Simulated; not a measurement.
# HgF2, PBE +U with spin-orbit coupling: a self-consistent calculation at fixed positions

Program: an electronic-structure code (development build), plane waves with its own PAW datasets. The cell is strained, with displaced atoms. It was generated, and needn't be a real material.

## Input

Lengths are in Å, energies in eV and positions fractional. Keys for the starting density, mixing and convergence are left out.

```yaml
crystal:
  lattice:
    - [-0.068948, 2.73483, 2.739939]
    - [2.725001, 0.001072, 2.669919]
    - [2.728473, 2.668281, -0.002399]
  atoms:
    - { symbol: Hg, position: [0.989247, 0.98471, 0.007021] }
    - { symbol: F, position: [0.303683, 0.270686, 0.218879] }
    - { symbol: F, position: [0.7409, 0.727445, 0.75409] }
kpoints:
  mp_grid: { grid: [6, 6, 6], shift: [0.5, 0.5, 0.0] }
magnetization:
  noncollinear: true
  spin_orbit: true
scf:
  occupations: { method: gaussian, width: 0.0269 }
hamiltonian:
  pseudopotentials: { kind: paw_fr }
  xc: pbe
  hubbard:
    projectors: all-electron-ortho-atomic
    sites: [{ species: Hg, l: d, u_eff: 4.14 }]
basis:
  ecutwfc: 420
```

## Result

- Free energy: -15469.0044 eV per cell, -5156.3348 eV per atom (its zero depends on the PAW datasets)
- Energy extrapolated to zero smearing: -15469.0044 eV per cell
- Valence electrons: 34
- k-points at the start of the run: 108
- Spin: spinor wavefunctions, with every site's spin moment under 0.01 μB

Electrons near each atom are the smooth valence density's integral over a sphere (radii in Å: Hg 1.40, F 0.96). The spheres may overlap, only waves up to 11 Å⁻¹ are summed, and the values aren't ionic charges.

| Atom | Electrons |
|---|---|
| Hg 1 | 18.40 |
| F 2 | 6.68 |
| F 3 | 6.68 |

Eigenvalues of the Hubbard occupation matrices (spin and orbital together):

- Hg 1 5d: 1.00 1.00 1.00 1.00 1.00 1.00 1.00 1.00 1.00 1.00

Long-wave Fourier components of the smooth valence density, as its integral over the cell times exp(-iG·r), in electrons:

| h k l | d, Å | Re | Im |
|---|---|---|---|
| 1 0 0 | 3.223 | 11.0 | 1.19 |
| 0 0 1 | 3.119 | 14.1 | -0.45 |
| 1 1 1 | 3.117 | 15.2 | 1.40 |
| 0 1 0 | 3.114 | 11.3 | 1.22 |
| 0 1 1 | 2.760 | 1.21 | -0.34 |
| 1 1 0 | 2.705 | 1.59 | 3.16 |
| 1 0 1 | 2.700 | 1.14 | 0.83 |
| 1 0 -1 | 1.957 | 14.8 | -0.79 |
| 1 -1 0 | 1.953 | 15.3 | -1.34 |
| 2 1 1 | 1.935 | 14.2 | 0.08 |
| 1 1 2 | 1.908 | 14.7 | 0.82 |
| 1 2 1 | 1.907 | 14.2 | 1.26 |
| 0 1 -1 | 1.888 | 14.3 | 0.44 |
| 1 -1 -1 | 1.685 | 6.82 | -0.14 |

This state isn't known to be the ground state.
